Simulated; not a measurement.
# Sb2Be2Na2Pt, revPBE: a self-consistent calculation at fixed positions

Program: an electronic-structure code (development build), plane waves with its own PAW datasets. The cell is a crystal's, with a point defect. It was generated, and needn't be a real material.

## Input

Lengths are in Å, energies in eV and positions fractional. Keys for the starting density, mixing and convergence are left out.

```yaml
crystal:
  lattice:
    - [4.268279, 0.080256, 0.032481]
    - [-2.064636, 3.679085, 0.032986]
    - [0.073051, 0.12784, 9.552417]
  atoms:
    - { symbol: Sb, position: [0.286147, 0.657849, 0.255323] }
    - { symbol: Sb, position: [0.64593, 0.263614, 0.722879] }
    - { symbol: Be, position: [0.380432, 0.69873, 0.754007] }
    - { symbol: Be, position: [0.651067, 0.333014, 0.228138] }
    - { symbol: Na, position: [0.981553, 0.006154, 0.008507] }
    - { symbol: Na, position: [0.981747, 0.034073, 0.508801] }
    - { symbol: Pt, position: [0.321608, 0.651678, 0.553533] }
kpoints:
  mp_grid: { grid: [5, 5, 2], shift: [0.0, 0.0, 0.5] }
magnetization:
  spin_polarized: false
scf:
  occupations: { method: gaussian, width: 0.0169 }
  lower_state_search: "off"
hamiltonian:
  pseudopotentials: { kind: paw }
  xc: revpbe
basis:
  ecutwfc: 420
```

## Result

- Free energy: -28676.0969 eV per cell, -4096.5853 eV per atom (its zero depends on the PAW datasets)
- Energy extrapolated to zero smearing: -28676.0964 eV per cell
- Valence electrons: 70
- k-points at the start of the run: 25
- Spin: not polarised

Electrons near each atom are the smooth valence density's integral over a sphere (radii in Å: Sb 1.40, Be 1.31, Na 1.40, Pt 1.40). The spheres may overlap, only waves up to 11 Å⁻¹ are summed, and the values aren't ionic charges.

| Atom | Electrons |
|---|---|
| Sb 1 | 13.23 |
| Sb 2 | 13.24 |
| Be 3 | 2.79 |
| Be 4 | 1.67 |
| Na 5 | 8.18 |
| Na 6 | 8.78 |
| Pt 7 | 17.24 |

Long-wave Fourier components of the smooth valence density, as its integral over the cell times exp(-iG·r), in electrons:

| h k l | d, Å | Re | Im |
|---|---|---|---|
| 0 0 1 | 9.549 | -18.8 | 5.49 |
| 0 0 2 | 4.775 | 1.34 | -14.3 |
| 1 0 0 | 3.760 | -1.30 | -11.9 |
| 0 1 0 | 3.716 | -0.55 | 7.28 |
| 1 -1 0 | 3.642 | -7.74 | 15.1 |
| 1 0 1 | 3.530 | -6.68 | 3.94 |
| 0 1 1 | 3.494 | 20.6 | -4.56 |
| 1 0 -1 | 3.468 | 18.7 | 15.2 |
| 0 1 -1 | 3.433 | -6.22 | -9.27 |
| 1 -1 -1 | 3.403 | -1.45 | -8.07 |
| 1 -1 1 | 3.402 | 15.8 | -12.7 |
| 0 0 3 | 3.183 | -1.09 | 10.9 |
| 1 0 2 | 2.992 | 14.2 | -0.92 |
| 0 1 2 | 2.971 | 15.9 | 8.54 |

This state isn't known to be the ground state.
